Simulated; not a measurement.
# RhTiSn, a composed functional: a self-consistent calculation at fixed positions

Program: an electronic-structure code (development build), plane waves with its own PAW datasets. The cell is a known structure type with other elements put in, then strained and with its atoms displaced. It was generated, and needn't be a real material.

## Input

Lengths are in Å, energies in eV and positions fractional. Keys for the starting density, mixing and convergence are left out.

```yaml
crystal:
  lattice:
    - [0.013007, 3.041388, 2.956389]
    - [3.009875, 0.045003, 2.924393]
    - [3.023262, 3.022779, 0.031615]
  atoms:
    - { symbol: Rh, position: [0.984481, 0.981425, 0.998404] }
    - { symbol: Ti, position: [0.265078, 0.23093, 0.247274] }
    - { symbol: Sn, position: [0.507145, 0.515272, 0.487613] }
kpoints:
  mp_grid: { grid: [3, 3, 3], shift: [0, 0, 0] }
magnetization:
  spin_polarized: false
scf:
  occupations: { method: gaussian, width: 0.015 }
hamiltonian:
  pseudopotentials: { kind: paw }
  xc:
    exchange: hjs_pbesol
    correlation: pbesol
    exx: { coeff: 0.223, omega: 0.184 }
basis:
  ecutwfc: 420
```

## Result

The hybrid ran on the mesh above. Its free energy and density were then corrected to a 5×5×5 mesh, by adding the change that a PBEsol run showed between the two meshes.

- Free energy: -14807.6417 eV per cell, -4935.8806 eV per atom (its zero depends on the PAW datasets)
- Valence electrons: 43
- k-points at the start of the run: 14
- Spin: not polarised

Electrons near each atom are the smooth valence density's integral over a sphere (radii in Å: Rh 1.40, Ti 1.40, Sn 1.40). The spheres may overlap, only waves up to 11 Å⁻¹ are summed, and the values aren't ionic charges.

| Atom | Electrons |
|---|---|
| Rh 1 | 16.44 |
| Ti 2 | 11.39 |
| Sn 3 | 12.64 |

Long-wave Fourier components of the smooth valence density, as its integral over the cell times exp(-iG·r), in electrons:

| h k l | d, Å | Re | Im |
|---|---|---|---|
| 1 1 1 | 3.476 | 2.18 | 11.3 |
| 1 0 0 | 3.457 | 1.99 | -6.42 |
| 0 0 1 | 3.427 | 2.95 | -8.57 |
| 0 1 0 | 3.407 | 3.72 | -5.63 |
| 0 1 1 | 3.010 | 11.6 | 0.21 |
| 1 0 1 | 3.009 | 11.6 | 2.01 |
| 1 1 0 | 2.924 | 11.0 | 0.96 |
| 1 1 2 | 2.137 | 18.0 | 2.09 |
| 2 1 1 | 2.120 | 17.6 | 1.42 |
| 1 -1 0 | 2.119 | 17.8 | -0.94 |
| 1 0 -1 | 2.098 | 17.7 | -0.62 |
| 1 2 1 | 2.097 | 17.2 | 2.32 |
| 0 1 -1 | 2.075 | 17.4 | 0.31 |
| 2 1 2 | 1.825 | 0.63 | -2.18 |

This state isn't known to be the ground state.
